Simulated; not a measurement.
# NaScO2, a composed functional: a self-consistent calculation at fixed positions

Program: an electronic-structure code (development build), plane waves with its own PAW datasets. The cell is a known structure type with other elements put in, then strained and with its atoms displaced. It was generated, and needn't be a real material.

## Input

Lengths are in Å, energies in eV and positions fractional. Keys for the starting density, mixing and convergence are left out.

```yaml
crystal:
  lattice:
    - [1.641268, 2.798175, 0.020598]
    - [-1.644664, 2.800136, 0.002693]
    - [-1.614267, 0.956009, 5.311933]
  atoms:
    - { symbol: Na, position: [0.519706, 0.005025, 0.527353] }
    - { symbol: Sc, position: [0.982829, 0.003524, 0.001544] }
    - { symbol: O, position: [0.290381, 0.458177, 0.793013] }
    - { symbol: O, position: [0.780593, 0.505221, 0.215412] }
kpoints:
  mp_grid: { grid: [4, 4, 2], shift: [0, 0, 0] }
magnetization:
  spin_polarized: false
scf:
  occupations: { method: fermi_dirac, width: 0.0706 }
hamiltonian:
  pseudopotentials: { kind: paw }
  xc: { exchange: pbe, correlation: pbe, exx: { coeff: 0.408 } }
basis:
  ecutwfc: 420
```

## Result

The hybrid ran on the mesh above. Its free energy and density were then corrected to a 6×7×4 mesh, by adding the change that a PBE run showed between the two meshes.

- Free energy: -4764.6941 eV per cell, -1191.1735 eV per atom (its zero depends on the PAW datasets)
- Valence electrons: 32
- k-points at the start of the run: 20
- Spin: not polarised

Electrons near each atom are the smooth valence density's integral over a sphere (radii in Å: Na 1.40, Sc 1.40, O 0.95). The spheres may overlap, only waves up to 11 Å⁻¹ are summed, and the values aren't ionic charges.

| Atom | Electrons |
|---|---|
| Na 1 | 8.47 |
| Sc 2 | 9.74 |
| O 3 | 5.77 |
| O 4 | 5.74 |

Long-wave Fourier components of the smooth valence density, as the integral over the cell of the density times exp(-iG·r), in electrons:

| h k l | d, Å | Re | Im |
|---|---|---|---|
| 0 0 1 | 5.317 | 3.64 | 1.18 |
| 1 0 0 | 2.795 | -0.92 | 1.48 |
| 0 1 1 | 2.789 | -1.38 | 1.04 |
| 1 1 0 | 2.753 | -1.67 | 1.62 |
| 0 1 0 | 2.676 | 3.62 | -1.30 |
| 0 0 2 | 2.658 | 4.18 | -1.85 |
| 1 0 -1 | 2.657 | 3.79 | 2.59 |
| 1 1 1 | 2.648 | 3.27 | -0.49 |
| 1 0 1 | 2.324 | 17.4 | -3.02 |
| 0 1 2 | 2.305 | 17.2 | -1.91 |
| 1 1 -1 | 2.282 | 17.4 | -0.02 |
| 0 1 -1 | 2.125 | -3.66 | -1.19 |
| 1 1 2 | 2.113 | -2.90 | 3.34 |
| 1 0 -2 | 2.104 | -3.96 | -0.15 |

This state isn't known to be the ground state.
